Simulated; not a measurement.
# NdTl3, PBE: a self-consistent calculation at fixed positions

Program: an electronic-structure code (development build), plane waves with its own PAW datasets. The cell is a slab in vacuum. It was generated, and needn't be a real material.

## Input

Lengths are in Å, energies in eV and positions fractional. Keys for the starting density, mixing and convergence are left out.

```yaml
crystal:
  lattice:
    - [4.632998, 0.0, 0.0]
    - [-0.000318, -4.637196, 0.0]
    - [0.0, 0.0, 19.65523028]
  atoms:
    - { symbol: Nd, position: [0.010578, 0.966464, 0.43245487] }
    - { symbol: Tl, position: [0.984969, 0.516622, 0.56754513] }
    - { symbol: Tl, position: [0.471378, 0.428804, 0.45204771] }
    - { symbol: Tl, position: [0.513885, 0.981, 0.5555064] }
kpoints:
  mp_grid: { grid: [4, 4, 1], shift: [0.0, 0.0, 0.0] }
magnetization:
  spin_polarized: false
scf:
  occupations: { method: fermi_dirac, width: 0.1173 }
  lower_state_search: "off"
hamiltonian:
  pseudopotentials: { kind: paw }
  xc: pbe
efield:
  axis: 3
  dipole_correction: true
basis:
  ecutwfc: 420
```

## Result

- Free energy: -41660.8353 eV per cell, -10415.2088 eV per atom (its zero depends on the PAW datasets)
- Energy extrapolated to zero smearing: -41660.3720 eV per cell
- Valence electrons: 53
- k-points at the start of the run: 10
- Spin: not polarised

Electrons near each atom are the smooth valence density's integral over a sphere (radii in Å: Nd 1.40, Tl 1.40). The spheres may overlap, only waves up to 11 Å⁻¹ are summed, and the values aren't ionic charges.

| Atom | Electrons |
|---|---|
| Nd 1 | 11.52 |
| Tl 2 | 11.27 |
| Tl 3 | 11.43 |
| Tl 4 | 11.32 |

Long-wave Fourier components of the smooth valence density, as its integral over the cell times exp(-iG·r), in electrons:

| h k l | d, Å | Re | Im |
|---|---|---|---|
| 0 0 1 | 19.655 | -48.3 | 0.23 |
| 0 0 2 | 9.828 | 35.9 | -0.41 |
| 0 0 3 | 6.552 | -19.3 | 0.43 |
| 0 0 4 | 4.914 | 2.89 | -0.20 |
| 0 1 0 | 4.637 | 0.57 | -0.07 |
| 1 0 0 | 4.633 | -0.03 | -0.65 |
| 0 1 1 | 4.513 | -1.68 | -1.60 |
| 0 1 -1 | 4.513 | 0.82 | 2.00 |
| 1 0 1 | 4.509 | -0.76 | 0.33 |
| 1 0 -1 | 4.509 | 2.12 | 0.94 |
| 0 1 2 | 4.194 | 2.34 | 2.24 |
| 0 1 -2 | 4.194 | -2.25 | -3.33 |
| 1 0 2 | 4.191 | 0.20 | -0.09 |
| 1 0 -2 | 4.191 | -4.93 | -1.09 |

This state isn't known to be the ground state.
